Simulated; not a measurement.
# Os2Mo6, LDA with spin-orbit coupling: a self-consistent calculation at fixed positions

Program: an electronic-structure code (development build), plane waves with its own PAW datasets. The cell is strained, with displaced atoms. It was generated, and needn't be a real material.

## Input

Lengths are in Å, energies in eV and positions fractional. Keys for the starting density, mixing and convergence are left out.

```yaml
crystal:
  lattice:
    - [4.912061, 0.018334, 0.041253]
    - [0.018334, 4.957905, -0.050556]
    - [0.041253, -0.050556, 4.890791]
  atoms:
    - { symbol: Os, position: [0.040829, 0.028239, 0.016259] }
    - { symbol: Os, position: [0.512442, 0.511977, 0.469756] }
    - { symbol: Mo, position: [0.205052, 0.017708, 0.489041] }
    - { symbol: Mo, position: [0.523692, 0.780333, 0.047317] }
    - { symbol: Mo, position: [0.721837, 0.959538, 0.549718] }
    - { symbol: Mo, position: [0.533164, 0.254725, 0.003946] }
    - { symbol: Mo, position: [0.001235, 0.499215, 0.731571] }
    - { symbol: Mo, position: [0.964139, 0.572333, 0.267251] }
kpoints:
  mp_grid: { grid: [4, 4, 4], shift: [0.0, 0.5, 0.0] }
magnetization:
  noncollinear: true
  spin_orbit: true
scf:
  occupations: { method: fermi_dirac, width: 0.0439 }
hamiltonian:
  pseudopotentials: { kind: paw_fr }
  xc: lda
basis:
  ecutwfc: 420
```

## Result

- Free energy: -51354.3193 eV per cell, -6419.2899 eV per atom (its zero depends on the PAW datasets)
- Energy extrapolated to zero smearing: -51354.2944 eV per cell
- Valence electrons: 116
- k-points at the start of the run: 32
- Spin: spinor wavefunctions, with every site's spin moment under 0.01 μB

Electrons near each atom are the smooth valence density's integral over a sphere (radii in Å: Os 1.40, Mo 1.40). The spheres may overlap, only waves up to 11 Å⁻¹ are summed, and the values aren't ionic charges.

| Atom | Electrons |
|---|---|
| Os 1 | 15.23 |
| Os 2 | 15.33 |
| Mo 3 | 13.15 |
| Mo 4 | 13.23 |
| Mo 5 | 13.23 |
| Mo 6 | 13.07 |
| Mo 7 | 13.04 |
| Mo 8 | 13.36 |

Long-wave Fourier components of the smooth valence density, as its integral over the cell times exp(-iG·r), in electrons:

| h k l | d, Å | Re | Im |
|---|---|---|---|
| 0 1 0 | 4.957 | 2.32 | 4.88 |
| 1 0 0 | 4.911 | 0.84 | 4.35 |
| 0 0 1 | 4.889 | -2.24 | -4.61 |
| 0 1 -1 | 3.518 | 1.17 | -6.35 |
| 1 1 0 | 3.502 | -0.92 | -4.41 |
| 1 0 1 | 3.495 | -0.82 | 2.96 |
| 1 -1 0 | 3.476 | 7.15 | -5.57 |
| 0 1 1 | 3.446 | 12.1 | -3.12 |
| 1 0 -1 | 3.436 | 1.00 | -3.64 |
| 1 -1 1 | 2.869 | -8.98 | -4.64 |
| 1 1 -1 | 2.851 | 5.48 | 1.85 |
| 1 1 1 | 2.844 | -1.29 | -4.04 |
| 1 -1 -1 | 2.798 | 2.07 | 3.40 |
| 0 2 0 | 2.478 | 23.4 | -4.11 |

This state isn't known to be the ground state.
